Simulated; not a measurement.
# CrPt3, HSE06: a self-consistent calculation at fixed positions

Program: an electronic-structure code (development build), plane waves with its own PAW datasets. The cell is a known structure type with other elements put in, at an estimated volume. It was generated, and needn't be a real material.

## Input

Lengths are in Å, energies in eV and positions fractional. Keys for the starting density, mixing and convergence are left out.

```yaml
crystal:
  lattice:
    - [0.0, 3.892707, 0.0]
    - [3.892707, 0.0, 0.0]
    - [1.946353, 1.946353, -3.944126]
  atoms:
    - { symbol: Cr, position: [0.0, 0.0, 0.0], spin: 3.0 }
    - { symbol: Pt, position: [0.5, 0.5, 0.0] }
    - { symbol: Pt, position: [0.75, 0.25, 0.5] }
    - { symbol: Pt, position: [0.25, 0.75, 0.5] }
kpoints:
  mp_grid: { grid: [3, 3, 3], shift: [0, 0, 0] }
magnetization:
  spin_polarized: true
scf:
  occupations: { method: fermi_dirac }
hamiltonian:
  pseudopotentials: { kind: paw }
  xc: hse06
basis:
  ecutwfc: 420
```

## Result

The hybrid ran on the mesh above. Its free energy and density were then corrected to a 5×5×5 mesh, by adding the change that a PBE run showed between the two meshes.

- Free energy: -40953.3079 eV per cell, -10238.3270 eV per atom (its zero depends on the PAW datasets)
- Valence electrons: 68
- Spin: collinear
- Total spin moment of the cell: about 2.4 μB

Electrons near each atom are the smooth valence density's integral over a sphere (radii in Å: Cr 1.40, Pt 1.40). The spheres may overlap, only waves up to 11 Å⁻¹ are summed, and the values aren't ionic charges. The spin moments are the program's own, from other spheres that don't overlap.

| Atom | Electrons | Spin moment, μB |
|---|---|---|
| Cr 1 | 13.26 | 3.28 |
| Pt 2 | 17.13 | -0.35 |
| Pt 3 | 17.14 | -0.22 |
| Pt 4 | 17.14 | -0.22 |

Long-wave Fourier components of the smooth valence density, as the integral over the cell of the density times exp(-iG·r), in electrons:

| h k l | d, Å | Re | Im |
|---|---|---|---|
| 0 0 1 | 3.944 | -2.45 | 0.00 |
| 0 1 1 | 3.491 | -2.07 | 0.00 |
| 1 0 1 | 3.491 | -2.07 | 0.00 |
| 0 1 0 | 3.491 | -2.07 | 0.00 |
| 1 0 0 | 3.491 | -2.07 | 0.00 |
| 1 1 1 | 2.753 | -1.21 | 0.00 |
| 1 -1 0 | 2.753 | -1.11 | 0.00 |
| 1 1 2 | 2.257 | 30.6 | 0.00 |
| 1 -1 1 | 2.257 | 30.6 | 0.00 |
| 1 -1 -1 | 2.257 | 30.6 | 0.00 |
| 1 1 0 | 2.257 | 30.6 | 0.00 |
| 0 1 2 | 2.179 | -0.15 | 0.00 |
| 1 0 2 | 2.179 | -0.15 | 0.00 |
| 0 1 -1 | 2.179 | -0.15 | 0.00 |

This state isn't known to be the ground state. The atoms' spin moments are those before the correction to the finer mesh.
